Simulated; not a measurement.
# Au5Ga6Sc, r2SCAN: a self-consistent calculation at fixed positions

Program: an electronic-structure code (development build), plane waves with its own PAW datasets. The cell is a crystal's, with a point defect. It was generated, and needn't be a real material.

## Input

Lengths are in Å, energies in eV and positions fractional. Keys for the starting density, mixing and convergence are left out.

```yaml
crystal:
  lattice:
    - [0.032316, -0.069962, 5.43158]
    - [4.604866, -4.689107, 2.803137]
    - [4.447659, 4.566855, -2.748743]
  atoms:
    - { symbol: Au, position: [0.504259, 0.760552, 0.751366] }
    - { symbol: Au, position: [0.496064, 0.24924, 0.227539] }
    - { symbol: Ga, position: [0.348606, 0.162058, 0.834443] }
    - { symbol: Ga, position: [0.695, 0.834447, 0.185331] }
    - { symbol: Ga, position: [0.993937, 0.3316, 0.326989] }
    - { symbol: Ga, position: [0.992655, 0.669724, 0.665769] }
    - { symbol: Sc, position: [0.00831, 0.994089, 0.992064] }
    - { symbol: Ga, position: [0.342559, 0.656157, 0.346531] }
    - { symbol: Ga, position: [0.650538, 0.352266, 0.659414] }
    - { symbol: Au, position: [0.490726, 0.997349, 0.496075] }
    - { symbol: Au, position: [0.012229, 0.995514, 0.501192] }
    - { symbol: Au, position: [0.991255, 0.486853, 0.995302] }
kpoints:
  mp_grid: { grid: [4, 3, 3], shift: [0.5, 0.5, 0.0] }
magnetization:
  spin_polarized: false
scf:
  occupations: { method: methfessel_paxton, width: 0.0256 }
  lower_state_search: "off"
hamiltonian:
  pseudopotentials: { kind: paw }
  xc: r2scan
basis:
  ecutwfc: 500
```

## Result

- Free energy: -90700.7543 eV per cell, -7558.3962 eV per atom (its zero depends on the PAW datasets)
- Energy extrapolated to zero smearing: -90700.7542 eV per cell
- Valence electrons: 184
- k-points at the start of the run: 18
- Spin: not polarised

Electrons near each atom are the smooth valence density's integral over a sphere (radii in Å: Au 1.40, Ga 1.40, Sc 1.40). The spheres may overlap, only waves up to 11 Å⁻¹ are summed, and the values aren't ionic charges.

| Atom | Electrons |
|---|---|
| Au 1 | 18.12 |
| Au 2 | 18.03 |
| Ga 3 | 12.06 |
| Ga 4 | 12.02 |
| Ga 5 | 11.87 |
| Ga 6 | 11.88 |
| Sc 7 | 9.34 |
| Ga 8 | 11.94 |
| Ga 9 | 11.89 |
| Au 10 | 18.09 |
| Au 11 | 18.12 |
| Au 12 | 17.98 |

Long-wave Fourier components of the smooth valence density, as its integral over the cell times exp(-iG·r), in electrons:

| h k l | d, Å | Re | Im |
|---|---|---|---|
| 0 1 0 | 6.533 | 14.6 | 0.22 |
| 0 0 1 | 6.360 | -18.8 | 0.17 |
| 1 1 -1 | 4.727 | -39.1 | 3.08 |
| 1 1 0 | 4.680 | -19.2 | -1.83 |
| 1 0 -1 | 4.633 | 11.6 | 3.52 |
| 1 0 0 | 4.622 | -7.72 | 0.41 |
| 0 1 -1 | 4.591 | -4.76 | -5.68 |
| 0 1 1 | 4.525 | -35.7 | -5.29 |
| 1 2 -1 | 3.338 | 11.8 | 2.82 |
| 1 2 0 | 3.308 | 12.5 | 1.19 |
| 1 1 -2 | 3.274 | -14.0 | -2.33 |
| 0 2 0 | 3.267 | -5.92 | 5.45 |
| 1 -1 0 | 3.248 | -12.2 | -4.26 |
| 1 -1 -1 | 3.240 | -12.0 | 0.20 |

This state isn't known to be the ground state.
